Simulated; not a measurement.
# YbAl2Ge2, a composed functional: a self-consistent calculation at fixed positions

Program: an electronic-structure code (development build), plane waves with its own PAW datasets. The cell is a known structure type with other elements put in, at an estimated volume. It was generated, and needn't be a real material.

## Input

Lengths are in Å, energies in eV and positions fractional. Keys for the starting density, mixing and convergence are left out.

```yaml
crystal:
  lattice:
    - [4.149606, 0.0, 0.0]
    - [-2.074803, 3.593668, 0.0]
    - [0.0, 0.0, 6.522068]
  atoms:
    - { symbol: Yb, position: [0.0, 0.0, 0.0] }
    - { symbol: Al, position: [0.3333, 0.6667, 0.6438] }
    - { symbol: Al, position: [0.6667, 0.3333, 0.3562] }
    - { symbol: Ge, position: [0.3333, 0.6667, 0.2585] }
    - { symbol: Ge, position: [0.6667, 0.3333, 0.7415] }
kpoints:
  mp_grid: { grid: [3, 3, 2], shift: [0, 0, 0] }
magnetization:
  spin_polarized: false
scf:
  occupations: { method: fermi_dirac }
hamiltonian:
  pseudopotentials: { kind: paw }
  xc:
    exchange: pbe
    correlation: pbe
    exx: { coeff: 0.433, omega: 0.13 }
basis:
  ecutwfc: 420
```

## Result

The hybrid ran on the mesh above. Its free energy and density were then corrected to a 5×5×3 mesh, by adding the change that a PBE run showed between the two meshes.

- Free energy: -23464.6809 eV per cell, -4692.9362 eV per atom (its zero depends on the PAW datasets)
- Valence electrons: 58
- k-points at the start of the run: 8
- Spin: not polarised

Electrons near each atom are the smooth valence density's integral over a sphere (radii in Å: Yb 1.40, Al 1.40, Ge 1.40). The spheres may overlap, only waves up to 11 Å⁻¹ are summed, and the values aren't ionic charges.

| Atom | Electrons |
|---|---|
| Yb 1 | 22.20 |
| Al 2 | 2.26 |
| Al 3 | 2.26 |
| Ge 4 | 13.37 |
| Ge 5 | 13.37 |

Long-wave Fourier components of the smooth valence density, as its integral over the cell times exp(-iG·r), in electrons:

| h k l | d, Å | Re | Im |
|---|---|---|---|
| 0 0 1 | 6.522 | 17.8 | 0.00 |
| 0 1 0 | 3.594 | 6.49 | 0.00 |
| 1 0 0 | 3.594 | 6.49 | 0.00 |
| 1 -1 0 | 3.594 | 6.48 | 0.00 |
| 0 0 2 | 3.261 | -3.27 | 0.00 |
| 0 1 1 | 3.147 | 34.5 | 0.00 |
| 0 1 -1 | 3.147 | 1.37 | 0.00 |
| 1 0 1 | 3.147 | 1.37 | 0.00 |
| 1 0 -1 | 3.147 | 34.5 | 0.00 |
| 1 -1 1 | 3.147 | 34.5 | 0.00 |
| 1 -1 -1 | 3.147 | 1.37 | 0.00 |
| 0 1 2 | 2.415 | 21.3 | 0.00 |
| 0 1 -2 | 2.415 | 24.2 | 0.00 |
| 1 0 2 | 2.415 | 24.2 | 0.00 |

This state isn't known to be the ground state.
